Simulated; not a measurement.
# PdN2H6, PBE: a self-consistent calculation at fixed positions

Program: an electronic-structure code (development build), plane waves with its own PAW datasets. The system is an isolated atom, molecule or cluster in a periodic box.

## Input

Lengths are in Å, energies in eV and positions fractional. Keys for the starting density, mixing and convergence are left out.

```yaml
crystal:
  lattice:
    - [14.626488, 0.0, 0.0]
    - [0.0, 12.765121, 0.0]
    - [0.0, 0.0, 14.910182]
  atoms:
    - { symbol: Pd, position: [0.513844436, 0.508697642, 0.49636749] }
    - { symbol: "N", position: [0.601727293, 0.533221788, 0.589180485] }
    - { symbol: H, position: [0.645384346, 0.473377648, 0.597157687] }
    - { symbol: H, position: [0.640704943, 0.593675486, 0.581120479] }
    - { symbol: H, position: [0.570818077, 0.535715742, 0.652131562] }
    - { symbol: "N", position: [0.421098007, 0.472925722, 0.398770246] }
    - { symbol: H, position: [0.431432852, 0.406324514, 0.369494014] }
    - { symbol: H, position: [0.354615654, 0.477885134, 0.419457053] }
    - { symbol: H, position: [0.421835819, 0.536619471, 0.347868438] }
kpoints:
  mp_grid: { grid: [1, 1, 1], shift: [0.0, 0.0, 0.0] }
magnetization:
  spin_polarized: false
scf:
  occupations: { method: fermi_dirac }
  lower_state_search: "off"
hamiltonian:
  pseudopotentials: { kind: paw }
  xc: pbe
basis:
  ecutwfc: 420
```

## Result

- Free energy: -7836.3871 eV per cell, -870.7097 eV per atom (its zero depends on the PAW datasets)
- Energy extrapolated to zero smearing: -7836.3871 eV per cell
- Valence electrons: 34
- k-points at the start of the run: 1
- Spin: not polarised

Electrons near each atom are the smooth valence density's integral over a sphere (radii in Å: Pd 1.40, N 1.02, H 0.66). The spheres may overlap, only waves up to 11 Å⁻¹ are summed, and the values aren't ionic charges.

| Atom | Electrons |
|---|---|
| Pd 1 | 17.58 |
| N 2 | 5.62 |
| H 3 | 0.99 |
| H 4 | 1.06 |
| H 5 | 0.92 |
| N 6 | 5.47 |
| H 7 | 1.06 |
| H 8 | 0.95 |
| H 9 | 0.80 |

Long-wave Fourier components of the smooth valence density, as its integral over the cell times exp(-iG·r), in electrons:

| h k l | d, Å | Re | Im |
|---|---|---|---|
| 0 0 1 | 14.910 | -30.2 | -0.87 |
| 1 0 0 | 14.627 | -30.4 | 2.44 |
| 0 1 0 | 12.765 | -32.5 | 1.29 |
| 1 0 1 | 10.441 | 22.5 | -1.30 |
| 1 0 -1 | 10.441 | 32.0 | -3.52 |
| 0 1 1 | 9.697 | 27.4 | -0.41 |
| 0 1 -1 | 9.697 | 30.5 | -2.08 |
| 1 1 0 | 9.617 | 27.5 | -3.40 |
| 1 -1 0 | 9.617 | 30.7 | -1.20 |
| 1 1 1 | 8.082 | -19.2 | 2.15 |
| 1 1 -1 | 8.082 | -30.6 | 4.54 |
| 1 -1 1 | 8.082 | -24.2 | 0.29 |
| 1 -1 -1 | 8.082 | -30.7 | 2.11 |
| 0 0 2 | 7.455 | 21.1 | 1.08 |

This state isn't known to be the ground state.
